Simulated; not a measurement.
# Ru6S4, r2SCAN: a self-consistent calculation at fixed positions

Program: an electronic-structure code (development build), plane waves with its own PAW datasets. The cell is a known structure type with other elements put in, at an estimated volume. It was generated, and needn't be a real material.

## Input

Lengths are in Å, energies in eV and positions fractional. Keys for the starting density, mixing and convergence are left out.

```yaml
crystal:
  lattice:
    - [6.199935, 0.0, 0.0]
    - [0.0, 6.199935, 0.0]
    - [0.0, 0.0, 4.028184]
  atoms:
    - { symbol: Ru, position: [0.0, 0.0, 0.0] }
    - { symbol: Ru, position: [0.5, 0.5, 0.0] }
    - { symbol: Ru, position: [0.353, 0.853, 0.25] }
    - { symbol: Ru, position: [0.853, 0.647, 0.75] }
    - { symbol: Ru, position: [0.647, 0.147, 0.25] }
    - { symbol: Ru, position: [0.147, 0.353, 0.75] }
    - { symbol: S, position: [0.225, 0.725, 0.75] }
    - { symbol: S, position: [0.725, 0.775, 0.25] }
    - { symbol: S, position: [0.775, 0.275, 0.75] }
    - { symbol: S, position: [0.275, 0.225, 0.25] }
kpoints:
  mp_grid: { grid: [3, 3, 5], shift: [0.5, 0.5, 0.5] }
magnetization:
  spin_polarized: false
scf:
  occupations: { method: fermi_dirac, width: 0.1303 }
  lower_state_search: "off"
hamiltonian:
  pseudopotentials: { kind: paw }
  xc: r2scan
basis:
  ecutwfc: 500
```

## Result

- Free energy: -38964.9067 eV per cell, -3896.4907 eV per atom (its zero depends on the PAW datasets)
- Energy extrapolated to zero smearing: -38964.5631 eV per cell
- Valence electrons: 120
- k-points at the start of the run: 9
- Spin: not polarised

Electrons near each atom are the smooth valence density's integral over a sphere (radii in Å: Ru 1.40, S 1.32). The spheres may overlap, only waves up to 11 Å⁻¹ are summed, and the values aren't ionic charges.

| Atom | Electrons |
|---|---|
| Ru 1 | 15.49 |
| Ru 2 | 15.49 |
| Ru 3 | 15.59 |
| Ru 4 | 15.59 |
| Ru 5 | 15.59 |
| Ru 6 | 15.59 |
| S 7 | 5.92 |
| S 8 | 5.92 |
| S 9 | 5.92 |
| S 10 | 5.92 |

Long-wave Fourier components of the smooth valence density, as its integral over the cell times exp(-iG·r), in electrons:

| h k l | d, Å | Re | Im |
|---|---|---|---|
| 1 1 0 | 4.384 | 6.47 | 0.00 |
| 1 -1 0 | 4.384 | 6.47 | 0.00 |
| 0 0 1 | 4.028 | 23.7 | 0.00 |
| 0 1 1 | 3.378 | 0.00 | -27.6 |
| 0 1 -1 | 3.378 | 0.00 | 27.6 |
| 1 0 1 | 3.378 | 0.00 | 27.6 |
| 1 0 -1 | 3.378 | 0.00 | -27.6 |
| 0 2 0 | 3.100 | -1.17 | 0.00 |
| 2 0 0 | 3.100 | -1.17 | 0.00 |
| 1 1 1 | 2.966 | 19.1 | -14.6 |
| 1 1 -1 | 2.966 | 19.1 | 14.6 |
| 1 -1 1 | 2.966 | 19.1 | 14.6 |
| 1 -1 -1 | 2.966 | 19.1 | -14.6 |
| 1 2 0 | 2.773 | 24.8 | 0.00 |

This state isn't known to be the ground state.
